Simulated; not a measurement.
# Ba6In4Cl4O9, PBE: a self-consistent calculation at fixed positions

Program: an electronic-structure code (development build), plane waves with its own PAW datasets. The cell is a crystal's, with a point defect. It was generated, and needn't be a real material.

## Input

Lengths are in Å, energies in eV and positions fractional. Keys for the starting density, mixing and convergence are left out.

```yaml
crystal:
  lattice:
    - [0.016293, 8.417915, 0.08099]
    - [4.150944, 0.008146, 0.036708]
    - [1.963382, -2.219566, -12.488248]
  atoms:
    - { symbol: Ba, position: [0.242817, 0.465323, 0.9997] }
    - { symbol: Ba, position: [0.759734, 0.540426, 0.982196] }
    - { symbol: Ba, position: [0.351891, 0.309554, 0.326025] }
    - { symbol: Ba, position: [0.806949, 0.346898, 0.31811] }
    - { symbol: Ba, position: [0.179907, 0.70269, 0.679813] }
    - { symbol: Ba, position: [0.672362, 0.649826, 0.687207] }
    - { symbol: In, position: [0.945558, 0.073374, 0.828418] }
    - { symbol: In, position: [0.43871, 0.087393, 0.826973] }
    - { symbol: In, position: [0.530827, 0.989856, 0.160708] }
    - { symbol: In, position: [0.047478, 0.944286, 0.148301] }
    - { symbol: Cl, position: [0.882689, 0.138876, 0.594253] }
    - { symbol: Cl, position: [0.427892, 0.156264, 0.579261] }
    - { symbol: Cl, position: [0.599196, 0.745604, 0.40272] }
    - { symbol: Cl, position: [0.098715, 0.763417, 0.4187] }
    - { symbol: O, position: [0.162873, 0.071462, 0.82296] }
    - { symbol: O, position: [0.693771, 0.134478, 0.80771] }
    - { symbol: O, position: [0.437019, 0.640387, 0.792432] }
    - { symbol: O, position: [0.312154, 0.935167, 0.196107] }
    - { symbol: O, position: [0.798766, 0.916464, 0.18649] }
    - { symbol: O, position: [0.538504, 0.405068, 0.17127] }
    - { symbol: O, position: [0.032494, 0.37101, 0.171698] }
    - { symbol: O, position: [0.007232, 0.001562, 0.010064] }
    - { symbol: O, position: [0.478593, 0.9584, 0.992143] }
kpoints:
  mp_grid: { grid: [2, 5, 2], shift: [0.5, 0.0, 0.0] }
magnetization:
  spin_polarized: false
scf:
  occupations: { method: cold, width: 0.2752 }
  lower_state_search: "off"
hamiltonian:
  pseudopotentials: { kind: paw }
  xc: pbe
basis:
  ecutwfc: 420
```

## Result

- Free energy: -67532.3899 eV per cell, -2936.1909 eV per atom (its zero depends on the PAW datasets)
- Energy extrapolated to zero smearing: -67532.3899 eV per cell
- Valence electrons: 194
- k-points at the start of the run: 10
- Spin: not polarised

Electrons near each atom are the smooth valence density's integral over a sphere (radii in Å: Ba 1.40, In 1.40, Cl 1.28, O 0.95). The spheres may overlap, only waves up to 11 Å⁻¹ are summed, and the values aren't ionic charges.

| Atom | Electrons |
|---|---|
| Ba 1 | 7.37 |
| Ba 2 | 7.35 |
| Ba 3 | 7.45 |
| Ba 4 | 7.43 |
| Ba 5 | 7.47 |
| Ba 6 | 7.50 |
| In 7 | 11.96 |
| In 8 | 11.78 |
| In 9 | 12.35 |
| In 10 | 12.60 |
| Cl 11 | 6.26 |
| Cl 12 | 6.27 |
| Cl 13 | 6.31 |
| Cl 14 | 6.23 |
| O 15 | 5.74 |
| O 16 | 5.68 |
| O 17 | 5.73 |
| O 18 | 5.73 |
| O 19 | 5.62 |
| O 20 | 5.82 |
| O 21 | 5.72 |
| O 22 | 5.86 |
| O 23 | 5.65 |

Long-wave Fourier components of the smooth valence density, as its integral over the cell times exp(-iG·r), in electrons:

| h k l | d, Å | Re | Im |
|---|---|---|---|
| 0 0 1 | 12.483 | 33.7 | -2.51 |
| 1 0 0 | 8.274 | -7.31 | -1.56 |
| 1 0 -1 | 7.569 | 1.84 | -1.20 |
| 1 0 1 | 6.376 | 3.32 | -5.15 |
| 0 0 2 | 6.242 | -30.5 | -5.89 |
| 1 0 -2 | 5.494 | 7.49 | 2.26 |
| 1 0 2 | 4.592 | 7.72 | -5.49 |
| 2 0 -1 | 4.163 | 21.0 | 5.78 |
| 0 0 3 | 4.161 | -27.0 | -7.21 |
| 2 0 0 | 4.137 | 23.4 | 2.31 |
| 0 1 0 | 4.106 | 36.8 | -5.74 |
| 0 1 1 | 4.083 | 21.6 | -0.11 |
| 1 0 -3 | 4.028 | 5.03 | 3.26 |
| 2 0 -2 | 3.785 | 9.73 | 6.67 |

This state isn't known to be the ground state.
